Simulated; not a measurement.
# KCrF6Cs2, r2SCAN: a self-consistent calculation at fixed positions

Program: an electronic-structure code (development build), plane waves with its own PAW datasets. The cell is a slab in vacuum. It was generated, and needn't be a real material.

## Input

Lengths are in Å, energies in eV and positions fractional. Keys for the starting density, mixing and convergence are left out.

```yaml
crystal:
  lattice:
    - [6.090492, 0.0, 0.0]
    - [3.149346, 5.457653, 0.0]
    - [0.0, 0.0, 21.19245374]
  atoms:
    - { symbol: K, position: [0.711179, 0.728014, 0.5239091] }
    - { symbol: Cr, position: [0.027198, 0.028754, 0.40108617] }
    - { symbol: F, position: [0.906075, 0.322403, 0.45613315] }
    - { symbol: F, position: [0.311918, 0.917311, 0.45609506] }
    - { symbol: F, position: [0.499455, 0.129413, 0.59379256] }
    - { symbol: F, position: [0.089973, 0.547394, 0.59891384] }
    - { symbol: F, position: [0.478761, 0.562726, 0.59503253] }
    - { symbol: F, position: [0.904925, 0.888342, 0.45096346] }
    - { symbol: Cs, position: [0.354245, 0.394182, 0.46050889] }
    - { symbol: Cs, position: [0.016204, 0.083074, 0.59041021] }
kpoints:
  mp_grid: { grid: [4, 4, 1], shift: [0.5, 0.5, 0.0] }
magnetization:
  spin_polarized: false
scf:
  occupations: { method: fermi_dirac }
  lower_state_search: "off"
hamiltonian:
  pseudopotentials: { kind: paw }
  xc: r2scan
efield:
  axis: 3
  dipole_correction: true
  amplitude: 0.291
basis:
  ecutwfc: 500
```

## Result

- Free energy: -21155.7089 eV per cell, -2115.5709 eV per atom (its zero depends on the PAW datasets)
- Energy extrapolated to zero smearing: -21155.4448 eV per cell
- Valence electrons: 83
- k-points at the start of the run: 8
- Spin: not polarised

Electrons near each atom are the smooth valence density's integral over a sphere (radii in Å: K 1.40, Cr 1.40, F 0.96, Cs 1.40). The spheres may overlap, only waves up to 11 Å⁻¹ are summed, and the values aren't ionic charges.

| Atom | Electrons |
|---|---|
| K 1 | 7.89 |
| Cr 2 | 13.71 |
| F 3 | 6.70 |
| F 4 | 6.71 |
| F 5 | 6.57 |
| F 6 | 6.54 |
| F 7 | 6.55 |
| F 8 | 6.76 |
| Cs 9 | 6.68 |
| Cs 10 | 6.68 |

Long-wave Fourier components of the smooth valence density, as its integral over the cell times exp(-iG·r), in electrons:

| h k l | d, Å | Re | Im |
|---|---|---|---|
| 0 0 1 | 21.192 | -73.2 | 1.95 |
| 0 0 2 | 10.596 | 47.7 | -1.76 |
| 0 0 3 | 7.064 | -16.2 | -1.82 |
| 0 1 0 | 5.458 | 11.2 | -0.56 |
| 1 1 0 | 5.362 | 10.4 | -2.94 |
| 0 0 4 | 5.298 | -10.6 | 8.32 |
| 0 1 1 | 5.285 | -10.2 | -10.2 |
| 0 1 -1 | 5.285 | -8.48 | 9.62 |
| 1 0 0 | 5.275 | 13.0 | -3.69 |
| 1 1 1 | 5.198 | -12.9 | -4.32 |
| 1 1 -1 | 5.198 | -2.81 | 10.4 |
| 1 0 1 | 5.119 | -10.8 | -7.28 |
| 1 0 -1 | 5.119 | -10.8 | 11.9 |
| 0 1 2 | 4.852 | 6.55 | 18.6 |

This state isn't known to be the ground state.
